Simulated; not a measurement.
# CrK2F6, PBE +U: a self-consistent calculation at fixed positions

Program: an electronic-structure code (development build), plane waves with its own PAW datasets. The cell is a known structure type with other elements put in, at an estimated volume. It was generated, and needn't be a real material.

## Input

Lengths are in Å, energies in eV and positions fractional. Keys for the starting density, mixing and convergence are left out.

```yaml
crystal:
  lattice:
    - [0.0, 4.08097448, 4.08097448]
    - [4.08097448, 0.0, 4.08097448]
    - [4.08097448, 4.08097448, 0.0]
  atoms:
    - { symbol: Cr, position: [0.0, 0.0, 0.0], spin: 2.0 }
    - { symbol: K, position: [0.25, 0.25, 0.25] }
    - { symbol: K, position: [0.75, 0.75, 0.75] }
    - { symbol: F, position: [0.778858093, 0.221141907, 0.221141907] }
    - { symbol: F, position: [0.221141907, 0.778858093, 0.778858093] }
    - { symbol: F, position: [0.221141907, 0.778858093, 0.221141907] }
    - { symbol: F, position: [0.778858093, 0.221141907, 0.778858093] }
    - { symbol: F, position: [0.221141907, 0.221141907, 0.778858093] }
    - { symbol: F, position: [0.778858093, 0.778858093, 0.221141907] }
kpoints:
  mp_grid: { grid: [4, 4, 4], shift: [0.0, 0.0, 0.0] }
magnetization:
  spin_polarized: true
scf:
  occupations: { method: fermi_dirac, width: 0.0508 }
hamiltonian:
  pseudopotentials: { kind: paw }
  xc: pbe
  hubbard:
    projectors: all-electron-ortho-atomic
    sites: [{ species: Cr, l: d, u_eff: 6.84 }]
basis:
  ecutwfc: 420
```

## Result

- Free energy: -11306.1740 eV per cell, -1256.2416 eV per atom (its zero depends on the PAW datasets)
- Energy extrapolated to zero smearing: -11306.1740 eV per cell
- Valence electrons: 74
- k-points at the start of the run: 36 (the crystal's symmetry wasn't imposed)
- Spin: collinear
- Total spin moment of the cell: about 2.0 μB

Electrons near each atom are the smooth valence density's integral over a sphere (radii in Å: Cr 1.40, K 1.40, F 0.96). The spheres may overlap, only waves up to 11 Å⁻¹ are summed, and the values aren't ionic charges. The spin moments are the program's own, from other spheres that don't overlap.

| Atom | Electrons | Spin moment, μB |
|---|---|---|
| Cr 1 | 15.58 | 1.66 |
| K 2 | 7.82 | 0.00 |
| K 3 | 7.82 | 0.00 |
| F 4 | 6.74 | -0.01 |
| F 5 | 6.74 | -0.01 |
| F 6 | 6.74 | -0.01 |
| F 7 | 6.74 | -0.01 |
| F 8 | 6.74 | -0.01 |
| F 9 | 6.74 | -0.01 |

Eigenvalues of the Hubbard occupation matrices (spin up; spin down):

- Cr 1 3d: 0.24 0.36 0.36 0.98 0.98; 0.12 0.12 0.16 0.29 0.29

Long-wave Fourier components of the smooth valence density, as its integral over the cell times exp(-iG·r), in electrons:

| h k l | d, Å | Re | Im |
|---|---|---|---|
| 0 0 1 | 4.712 | 18.1 | 0.00 |
| 0 1 0 | 4.712 | 18.1 | 0.00 |
| 1 0 0 | 4.712 | 18.1 | 0.00 |
| 1 1 1 | 4.712 | 18.1 | 0.00 |
| 0 1 1 | 4.081 | 11.3 | 0.00 |
| 1 0 1 | 4.081 | 11.3 | 0.00 |
| 1 1 0 | 4.081 | 11.3 | 0.00 |
| 0 1 -1 | 2.886 | 9.28 | 0.00 |
| 1 0 -1 | 2.886 | 9.19 | 0.00 |
| 1 1 2 | 2.886 | 9.19 | 0.00 |
| 1 2 1 | 2.886 | 9.28 | 0.00 |
| 1 -1 0 | 2.886 | 9.28 | 0.00 |
| 2 1 1 | 2.886 | 9.19 | 0.00 |
| 1 1 -1 | 2.461 | 6.35 | 0.00 |

This state isn't known to be the ground state.
